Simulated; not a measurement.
# Zr2S2, ωPBEh: a self-consistent calculation at fixed positions

Program: an electronic-structure code (development build), plane waves with its own PAW datasets. The cell matches entry 9008959 of the Crystallography Open Database, at 1.046 times its volume per atom.

## Input

Lengths are in Å, energies in eV and positions fractional. Keys for the starting density, mixing and convergence are left out.

```yaml
crystal:
  lattice:
    - [3.603566, 0.0, 0.0]
    - [0.0, 3.603566, 0.0]
    - [0.0, 0.0, 6.405212]
  atoms:
    - { symbol: Zr, position: [0.0, 0.5, 0.19] }
    - { symbol: Zr, position: [0.5, 0.0, 0.81] }
    - { symbol: S, position: [0.0, 0.5, 0.69] }
    - { symbol: S, position: [0.5, 0.0, 0.31] }
kpoints:
  mp_grid: { grid: [3, 3, 2], shift: [0, 0, 0] }
magnetization:
  spin_polarized: false
scf:
  occupations: { method: gaussian, width: 0.0156 }
hamiltonian:
  pseudopotentials: { kind: paw }
  xc: wpbeh
basis:
  ecutwfc: 420
```

## Result

The hybrid ran on the mesh above. Its free energy and density were then corrected to a 5×5×3 mesh, by adding the change that a PBE run showed between the two meshes.

- Free energy: -10181.7931 eV per cell, -2545.4483 eV per atom (its zero depends on the PAW datasets)
- Valence electrons: 36
- k-points at the start of the run: 6
- Spin: not polarised

Electrons near each atom are the smooth valence density's integral over a sphere (radii in Å: Zr 1.40, S 1.32). The spheres may overlap, only waves up to 11 Å⁻¹ are summed, and the values aren't ionic charges.

| Atom | Electrons |
|---|---|
| Zr 1 | 9.83 |
| Zr 2 | 9.83 |
| S 3 | 5.46 |
| S 4 | 5.46 |

Long-wave Fourier components of the smooth valence density, as its integral over the cell times exp(-iG·r), in electrons:

| h k l | d, Å | Re | Im |
|---|---|---|---|
| 0 0 1 | 6.405 | 3.71 | 0.00 |
| 0 0 2 | 3.203 | -13.2 | 0.00 |
| 0 1 1 | 3.141 | 0.00 | 6.07 |
| 0 1 -1 | 3.141 | 0.00 | -6.07 |
| 1 0 1 | 3.141 | 0.00 | -6.07 |
| 1 0 -1 | 3.141 | 0.00 | 6.07 |
| 1 1 0 | 2.548 | -12.9 | 0.00 |
| 1 -1 0 | 2.548 | -12.9 | 0.00 |
| 0 1 2 | 2.394 | 0.00 | 8.12 |
| 0 1 -2 | 2.394 | 0.00 | -8.12 |
| 1 0 2 | 2.394 | 0.00 | -8.12 |
| 1 0 -2 | 2.394 | 0.00 | 8.12 |
| 1 1 1 | 2.368 | -1.87 | 0.00 |
| 1 1 -1 | 2.368 | -1.87 | 0.00 |

This state isn't known to be the ground state.
